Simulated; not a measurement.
# LiP2Si2, a composed functional: a self-consistent calculation at fixed positions

Program: an electronic-structure code (development build), plane waves with its own PAW datasets. The cell is a known structure type with other elements put in, then strained and with its atoms displaced. It was generated, and needn't be a real material.

## Input

Lengths are in Å, energies in eV and positions fractional. Keys for the starting density, mixing and convergence are left out.

```yaml
crystal:
  lattice:
    - [0.056602, 3.918197, -0.137595]
    - [3.987592, 0.056602, -0.004305]
    - [2.02736, 2.155591, -5.134679]
  atoms:
    - { symbol: Li, position: [0.94804, 0.006293, 0.015218] }
    - { symbol: P, position: [0.40157, 0.386054, 0.223525] }
    - { symbol: P, position: [0.656156, 0.609147, 0.761932] }
    - { symbol: Si, position: [0.815632, 0.262886, 0.492247] }
    - { symbol: Si, position: [0.308731, 0.74621, 0.495305] }
kpoints:
  mp_grid: { grid: [5, 5, 4], shift: [0.5, 0.5, 0.5] }
magnetization:
  spin_polarized: false
scf:
  occupations: { method: methfessel_paxton, width: 0.2609 }
  lower_state_search: "off"
hamiltonian:
  pseudopotentials: { kind: paw }
  xc: { exchange: pbe, correlation: lyp }
basis:
  ecutwfc: 420
```

## Result

- Free energy: -2988.6956 eV per cell, -597.7391 eV per atom (its zero depends on the PAW datasets)
- Energy extrapolated to zero smearing: -2988.6954 eV per cell
- Valence electrons: 21
- k-points at the start of the run: 50
- Spin: not polarised

Electrons near each atom are the smooth valence density's integral over a sphere (radii in Å: Li 1.40, P 1.39, Si 1.40). The spheres may overlap, only waves up to 11 Å⁻¹ are summed, and the values aren't ionic charges.

| Atom | Electrons |
|---|---|
| Li 1 | 2.54 |
| P 2 | 4.91 |
| P 3 | 4.85 |
| Si 4 | 3.66 |
| Si 5 | 3.55 |

Long-wave Fourier components of the smooth valence density, as its integral over the cell times exp(-iG·r), in electrons:

| h k l | d, Å | Re | Im |
|---|---|---|---|
| 0 0 1 | 5.055 | -1.95 | -0.40 |
| 1 0 1 | 3.734 | -2.16 | 1.05 |
| 0 1 1 | 3.709 | -1.61 | -0.50 |
| 0 1 0 | 3.708 | -2.11 | -0.15 |
| 1 0 0 | 3.566 | -1.40 | 1.26 |
| 1 1 1 | 2.832 | 3.17 | 0.68 |
| 1 -1 0 | 2.752 | 2.93 | 0.68 |
| 1 0 2 | 2.643 | 3.03 | 0.13 |
| 0 1 2 | 2.574 | 3.02 | -0.25 |
| 0 1 -1 | 2.573 | 3.11 | 0.06 |
| 0 0 2 | 2.527 | 0.49 | -0.45 |
| 1 1 2 | 2.525 | 3.08 | -0.26 |
| 1 0 -1 | 2.471 | 2.78 | 0.40 |
| 1 -1 1 | 2.467 | 2.95 | 0.05 |

This state isn't known to be the ground state.
